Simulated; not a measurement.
# O6Nd2Cs4, revPBE: a self-consistent calculation at fixed positions

Program: an electronic-structure code (development build), plane waves with its own PAW datasets. The cell is a known structure type with other elements put in, then strained and with its atoms displaced. It was generated, and needn't be a real material.

## Input

Lengths are in Å, energies in eV and positions fractional. Keys for the starting density, mixing and convergence are left out.

```yaml
crystal:
  lattice:
    - [5.534364, 3.779966, -0.055362]
    - [5.744073, -4.091461, -0.032461]
    - [0.04921, 0.019061, -6.364116]
  atoms:
    - { symbol: O, position: [0.120601, 0.12467, 0.00213] }
    - { symbol: O, position: [0.875969, 0.895313, 0.498472] }
    - { symbol: O, position: [0.863771, 0.889826, 0.004409] }
    - { symbol: O, position: [0.117088, 0.135947, 0.497081] }
    - { symbol: Nd, position: [0.084269, 0.916613, 0.750578] }
    - { symbol: Nd, position: [0.906874, 0.085056, 0.250569] }
    - { symbol: Cs, position: [0.48318, 0.188308, 0.750441] }
    - { symbol: Cs, position: [0.524418, 0.810794, 0.245275] }
    - { symbol: Cs, position: [0.806536, 0.534972, 0.759862] }
    - { symbol: Cs, position: [0.183239, 0.483715, 0.25879] }
    - { symbol: O, position: [0.346714, 0.654036, 0.8345] }
    - { symbol: O, position: [0.661207, 0.358967, 0.305821] }
kpoints:
  mp_grid: { grid: [3, 3, 3], shift: [0.5, 0.5, 0.5] }
magnetization:
  spin_polarized: false
scf:
  occupations: { method: fermi_dirac }
  lower_state_search: "off"
hamiltonian:
  pseudopotentials: { kind: paw }
  xc: revpbe
basis:
  ecutwfc: 420
```

## Result

- Free energy: -40807.0841 eV per cell, -3400.5903 eV per atom (its zero depends on the PAW datasets)
- Energy extrapolated to zero smearing: -40806.6320 eV per cell
- Valence electrons: 100
- k-points at the start of the run: 14
- Spin: not polarised

Electrons near each atom are the smooth valence density's integral over a sphere (radii in Å: O 0.95, Nd 1.40, Cs 1.40). The spheres may overlap, only waves up to 11 Å⁻¹ are summed, and the values aren't ionic charges.

| Atom | Electrons |
|---|---|
| O 1 | 5.62 |
| O 2 | 5.68 |
| O 3 | 5.65 |
| O 4 | 5.61 |
| Nd 5 | 11.87 |
| Nd 6 | 12.02 |
| Cs 7 | 6.72 |
| Cs 8 | 6.73 |
| Cs 9 | 6.72 |
| Cs 10 | 6.72 |
| O 11 | 5.56 |
| O 12 | 5.57 |

Long-wave Fourier components of the smooth valence density, as its integral over the cell times exp(-iG·r), in electrons:

| h k l | d, Å | Re | Im |
|---|---|---|---|
| 0 1 0 | 6.618 | 21.5 | -0.26 |
| 0 0 1 | 6.363 | 1.25 | -0.87 |
| 1 0 0 | 6.289 | 21.0 | 1.74 |
| 1 1 0 | 5.633 | 21.3 | -0.06 |
| 0 1 1 | 4.596 | -9.64 | 5.07 |
| 0 1 -1 | 4.579 | 9.27 | 4.08 |
| 1 0 1 | 4.505 | 8.86 | -3.51 |
| 1 0 -1 | 4.442 | -11.2 | -2.89 |
| 1 1 1 | 4.251 | 0.18 | -0.74 |
| 1 1 -1 | 4.185 | 0.76 | 0.09 |
| 1 -1 0 | 3.931 | 21.1 | 2.36 |
| 1 2 0 | 3.462 | 3.94 | 1.79 |
| 1 -1 1 | 3.354 | 18.8 | 3.90 |
| 1 -1 -1 | 3.335 | -19.3 | 2.76 |

This state isn't known to be the ground state.
